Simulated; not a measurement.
# Sc3OsC4, PBE: a self-consistent calculation at fixed positions

Program: an electronic-structure code (development build), plane waves with its own PAW datasets. The cell matches entry 4302611 of the Crystallography Open Database, at 1.026 times its volume per atom.

## Input

Lengths are in Å, energies in eV and positions fractional. Keys for the starting density, mixing and convergence are left out.

```yaml
crystal:
  lattice:
    - [0.0, 4.517414, 0.0]
    - [3.355335, 0.0, 0.0]
    - [1.677668, 2.258707, -6.230933]
  atoms:
    - { symbol: Sc, position: [0.5, 0.0, 0.0] }
    - { symbol: Sc, position: [0.19096, 0.19096, 0.61808] }
    - { symbol: Sc, position: [0.80904, 0.80904, 0.38192] }
    - { symbol: Os, position: [0.0, 0.5, 0.0] }
    - { symbol: C, position: [0.53279, 0.37139, 0.25722] }
    - { symbol: C, position: [0.20999, 0.37139, 0.25722] }
    - { symbol: C, position: [0.46721, 0.62861, 0.74278] }
    - { symbol: C, position: [0.79001, 0.62861, 0.74278] }
kpoints:
  mp_grid: { grid: [4, 6, 3], shift: [0.5, 0.0, 0.5] }
magnetization:
  spin_polarized: true
  magnetic_field: 138.62
scf:
  occupations: { method: fermi_dirac }
hamiltonian:
  pseudopotentials: { kind: paw }
  xc: pbe
basis:
  ecutwfc: 420
```

## Result

- Free energy: -18799.2804 eV per cell, -2349.9100 eV per atom (its zero depends on the PAW datasets)
- Energy extrapolated to zero smearing: -18799.2333 eV per cell
- Valence electrons: 65
- k-points at the start of the run: 36
- Spin: collinear, with every site's spin moment under 0.01 μB

Electrons near each atom are the smooth valence density's integral over a sphere (radii in Å: Sc 1.40, Os 1.40, C 1.06). The spheres may overlap, only waves up to 11 Å⁻¹ are summed, and the values aren't ionic charges.

| Atom | Electrons |
|---|---|
| Sc 1 | 9.98 |
| Sc 2 | 9.84 |
| Sc 3 | 9.84 |
| Os 4 | 15.07 |
| C 5 | 4.10 |
| C 6 | 4.09 |
| C 7 | 4.10 |
| C 8 | 4.09 |

Long-wave Fourier components of the smooth valence density, as its integral over the cell times exp(-iG·r), in electrons:

| h k l | d, Å | Re | Im |
|---|---|---|---|
| 0 0 1 | 6.231 | 8.77 | 0.00 |
| 1 0 0 | 4.247 | 5.27 | 0.00 |
| 1 0 1 | 4.247 | 5.27 | 0.00 |
| 0 1 0 | 3.240 | -5.10 | 0.00 |
| 0 1 1 | 3.240 | -5.10 | 0.00 |
| 0 0 2 | 3.115 | 7.47 | 0.00 |
| 1 0 2 | 3.058 | -5.01 | 0.00 |
| 1 0 -1 | 3.058 | -5.01 | 0.00 |
| 1 1 1 | 2.694 | 2.20 | 0.00 |
| 1 -1 0 | 2.694 | 2.20 | 0.00 |
| 0 1 2 | 2.610 | -5.97 | 0.00 |
| 0 1 -1 | 2.610 | -5.97 | 0.00 |
| 1 1 0 | 2.473 | -20.5 | 0.00 |
| 1 1 2 | 2.473 | -20.5 | 0.00 |

This state isn't known to be the ground state.
